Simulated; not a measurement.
# Bi2Mg2Ba, PBE: a self-consistent calculation at fixed positions

Program: an electronic-structure code (development build), plane waves with its own PAW datasets. The cell matches entry 7221204 of the Crystallography Open Database, at 1.039 times its volume per atom.

## Input

Lengths are in Å, energies in eV and positions fractional. Keys for the starting density, mixing and convergence are left out.

```yaml
crystal:
  lattice:
    - [2.461482, 4.263408, 0.0]
    - [-2.461482, 4.263408, 0.0]
    - [0.0, 0.0, 8.326493]
  atoms:
    - { symbol: Bi, position: [0.3333, 0.3334, 0.2641] }
    - { symbol: Bi, position: [0.6667, 0.6666, 0.7359] }
    - { symbol: Mg, position: [0.3333, 0.3334, 0.6274] }
    - { symbol: Mg, position: [0.6667, 0.6666, 0.3726] }
    - { symbol: Ba, position: [0.0, 0.0, 0.0] }
kpoints:
  mp_grid: { grid: [4, 4, 2], shift: [0.0, 0.0, 0.5] }
magnetization:
  spin_polarized: false
scf:
  occupations: { method: fermi_dirac }
  lower_state_search: "off"
hamiltonian:
  pseudopotentials: { kind: paw }
  xc: pbe
basis:
  ecutwfc: 420
```

## Result

- Free energy: -34593.3606 eV per cell, -6918.6721 eV per atom (its zero depends on the PAW datasets)
- Energy extrapolated to zero smearing: -34593.3593 eV per cell
- Valence electrons: 60
- k-points at the start of the run: 10
- Spin: not polarised

Electrons near each atom are the smooth valence density's integral over a sphere (radii in Å: Bi 1.40, Mg 1.40, Ba 1.40). The spheres may overlap, only waves up to 11 Å⁻¹ are summed, and the values aren't ionic charges.

| Atom | Electrons |
|---|---|
| Bi 1 | 13.01 |
| Bi 2 | 13.01 |
| Mg 3 | 8.80 |
| Mg 4 | 8.80 |
| Ba 5 | 7.35 |

Long-wave Fourier components of the smooth valence density, as its integral over the cell times exp(-iG·r), in electrons:

| h k l | d, Å | Re | Im |
|---|---|---|---|
| 0 0 1 | 8.326 | -7.06 | 0.00 |
| 0 1 0 | 4.263 | -13.3 | 0.00 |
| 1 1 0 | 4.263 | -13.3 | 0.00 |
| 1 0 0 | 4.263 | -13.3 | 0.00 |
| 0 0 2 | 4.163 | -15.9 | 0.00 |
| 0 1 1 | 3.795 | 3.65 | 0.00 |
| 0 1 -1 | 3.795 | 18.6 | 0.00 |
| 1 1 1 | 3.795 | 18.6 | 0.00 |
| 1 1 -1 | 3.795 | 3.64 | 0.00 |
| 1 0 1 | 3.795 | 3.64 | 0.00 |
| 1 0 -1 | 3.795 | 18.6 | 0.00 |
| 0 1 2 | 2.979 | 1.53 | 0.00 |
| 0 1 -2 | 2.979 | 21.1 | 0.00 |
| 1 0 2 | 2.979 | 1.52 | 0.00 |

This state isn't known to be the ground state.
